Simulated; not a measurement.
# Ca2Cr2O8, PBE: a self-consistent calculation at fixed positions

Program: an electronic-structure code (development build), plane waves with its own PAW datasets. The cell matches entry 1010939 of the Crystallography Open Database, at 1.012 times its volume per atom.

## Input

Lengths are in Å, energies in eV and positions fractional. Keys for the starting density, mixing and convergence are left out.

```yaml
crystal:
  lattice:
    - [-3.639243, 3.639243, 3.182455]
    - [3.639243, -3.639243, 3.182455]
    - [3.639243, 3.639243, -3.182455]
  atoms:
    - { symbol: Ca, position: [0.0, 0.0, 0.0] }
    - { symbol: Ca, position: [0.75, 0.25, 0.5] }
    - { symbol: Cr, position: [0.5, 0.5, 0.0] }
    - { symbol: Cr, position: [0.25, 0.75, 0.5] }
    - { symbol: O, position: [0.51, 0.34, 0.17] }
    - { symbol: O, position: [0.09, 0.42, 0.33] }
    - { symbol: O, position: [0.17, 0.34, 0.83] }
    - { symbol: O, position: [0.09, 0.76, 0.67] }
    - { symbol: O, position: [0.24, 0.91, 0.33] }
    - { symbol: O, position: [0.66, 0.49, 0.83] }
    - { symbol: O, position: [0.58, 0.91, 0.67] }
    - { symbol: O, position: [0.66, 0.83, 0.17] }
kpoints:
  mp_grid: { grid: [4, 4, 4], shift: [0.0, 0.0, 0.0] }
magnetization:
  spin_polarized: false
scf:
  occupations: { method: fermi_dirac }
  lower_state_search: "off"
hamiltonian:
  pseudopotentials: { kind: paw }
  xc: pbe
basis:
  ecutwfc: 420
```

## Result

- Free energy: -14937.1449 eV per cell, -1244.7621 eV per atom (its zero depends on the PAW datasets)
- Energy extrapolated to zero smearing: -14937.1449 eV per cell
- Valence electrons: 96
- k-points at the start of the run: 13
- Spin: not polarised

Electrons near each atom are the smooth valence density's integral over a sphere (radii in Å: Ca 1.40, Cr 1.40, O 0.95). The spheres may overlap, only waves up to 11 Å⁻¹ are summed, and the values aren't ionic charges.

| Atom | Electrons |
|---|---|
| Ca 1 | 8.43 |
| Ca 2 | 8.43 |
| Cr 3 | 17.63 |
| Cr 4 | 17.63 |
| O 5 | 5.77 |
| O 6 | 5.77 |
| O 7 | 5.77 |
| O 8 | 5.77 |
| O 9 | 5.77 |
| O 10 | 5.77 |
| O 11 | 5.77 |
| O 12 | 5.77 |

Long-wave Fourier components of the smooth valence density, as its integral over the cell times exp(-iG·r), in electrons:

| h k l | d, Å | Re | Im |
|---|---|---|---|
| 0 1 0 | 4.791 | -7.82 | 7.82 |
| 0 1 -1 | 4.791 | -7.82 | -7.82 |
| 1 0 0 | 4.791 | -7.82 | -7.82 |
| 1 0 -1 | 4.791 | -7.82 | 7.82 |
| 1 -1 1 | 3.639 | 42.5 | 0.00 |
| 1 -1 -1 | 3.639 | 42.5 | 0.00 |
| 0 1 1 | 2.898 | -10.7 | -10.7 |
| 0 1 -2 | 2.898 | -10.7 | 10.7 |
| 1 0 1 | 2.898 | -10.7 | 10.7 |
| 1 0 -2 | 2.898 | -10.7 | -10.7 |
| 1 -2 0 | 2.898 | -10.7 | 10.7 |
| 1 -2 1 | 2.898 | -10.7 | -10.7 |
| 2 -1 0 | 2.898 | -10.7 | 10.7 |
| 2 -1 -1 | 2.898 | -10.7 | -10.7 |

This state isn't known to be the ground state.
